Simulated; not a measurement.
# Se8Os4, PBE: a self-consistent calculation at fixed positions

Program: an electronic-structure code (development build), plane waves with its own PAW datasets. The cell is a known structure type with other elements put in, then strained and with its atoms displaced. It was generated, and needn't be a real material.

## Input

Lengths are in Å, energies in eV and positions fractional. Keys for the starting density, mixing and convergence are left out.

```yaml
crystal:
  lattice:
    - [6.736784, -0.002084, -0.002847]
    - [-1.706492, 6.351254, -0.007296]
    - [-0.215101, -3.410665, 5.775457]
  atoms:
    - { symbol: Se, position: [0.690629, 0.511088, 0.141785] }
    - { symbol: Se, position: [0.278766, 0.498244, 0.889233] }
    - { symbol: Se, position: [0.25434, 0.515242, 0.361975] }
    - { symbol: Se, position: [0.775847, 0.473447, 0.642463] }
    - { symbol: Os, position: [0.515826, 0.289792, 0.284195] }
    - { symbol: Os, position: [0.505017, 0.700735, 0.705154] }
    - { symbol: Se, position: [0.209259, 0.987351, 0.392401] }
    - { symbol: Se, position: [0.825585, 0.022857, 0.658896] }
    - { symbol: Os, position: [0.521597, 0.742542, 0.352062] }
    - { symbol: Os, position: [0.484394, 0.230402, 0.680663] }
    - { symbol: Se, position: [0.680632, 0.959105, 0.097161] }
    - { symbol: Se, position: [0.313273, 0.044098, 0.879699] }
kpoints:
  mp_grid: { grid: [3, 4, 3], shift: [0.0, 0.5, 0.0] }
magnetization:
  spin_polarized: false
scf:
  occupations: { method: fermi_dirac }
  lower_state_search: "off"
hamiltonian:
  pseudopotentials: { kind: paw }
  xc: pbe
basis:
  ecutwfc: 420
```

## Result

- Free energy: -89286.0882 eV per cell, -7440.5074 eV per atom (its zero depends on the PAW datasets)
- Energy extrapolated to zero smearing: -89285.9586 eV per cell
- Valence electrons: 192
- k-points at the start of the run: 18
- Spin: not polarised

Electrons near each atom are the smooth valence density's integral over a sphere (radii in Å: Se 1.40, Os 1.40). The spheres may overlap, only waves up to 11 Å⁻¹ are summed, and the values aren't ionic charges.

| Atom | Electrons |
|---|---|
| Se 1 | 15.79 |
| Se 2 | 15.09 |
| Se 3 | 15.87 |
| Se 4 | 15.30 |
| Os 5 | 15.24 |
| Os 6 | 15.16 |
| Se 7 | 15.18 |
| Se 8 | 14.96 |
| Os 9 | 15.75 |
| Os 10 | 15.31 |
| Se 11 | 15.19 |
| Se 12 | 15.22 |

Long-wave Fourier components of the smooth valence density, as its integral over the cell times exp(-iG·r), in electrons:

| h k l | d, Å | Re | Im |
|---|---|---|---|
| 1 0 0 | 6.391 | -62.8 | 0.08 |
| 0 0 1 | 5.771 | -15.5 | 4.15 |
| 0 1 -1 | 5.662 | -6.48 | -9.23 |
| 0 1 0 | 5.464 | -7.12 | -1.46 |
| 1 -1 0 | 5.003 | 14.1 | 0.30 |
| 1 0 -1 | 4.747 | 0.09 | -3.87 |
| 1 -1 1 | 4.575 | -3.47 | 0.62 |
| 1 1 -1 | 3.966 | -16.5 | 11.4 |
| 1 0 1 | 3.933 | -3.72 | 7.18 |
| 1 1 0 | 3.627 | 6.31 | -1.86 |
| 0 1 -2 | 3.353 | 17.8 | 5.79 |
| 1 -1 -1 | 3.294 | 0.80 | 5.83 |
| 2 -1 0 | 3.238 | -5.47 | 2.88 |
| 0 1 1 | 3.230 | 8.80 | 4.78 |

This state isn't known to be the ground state.
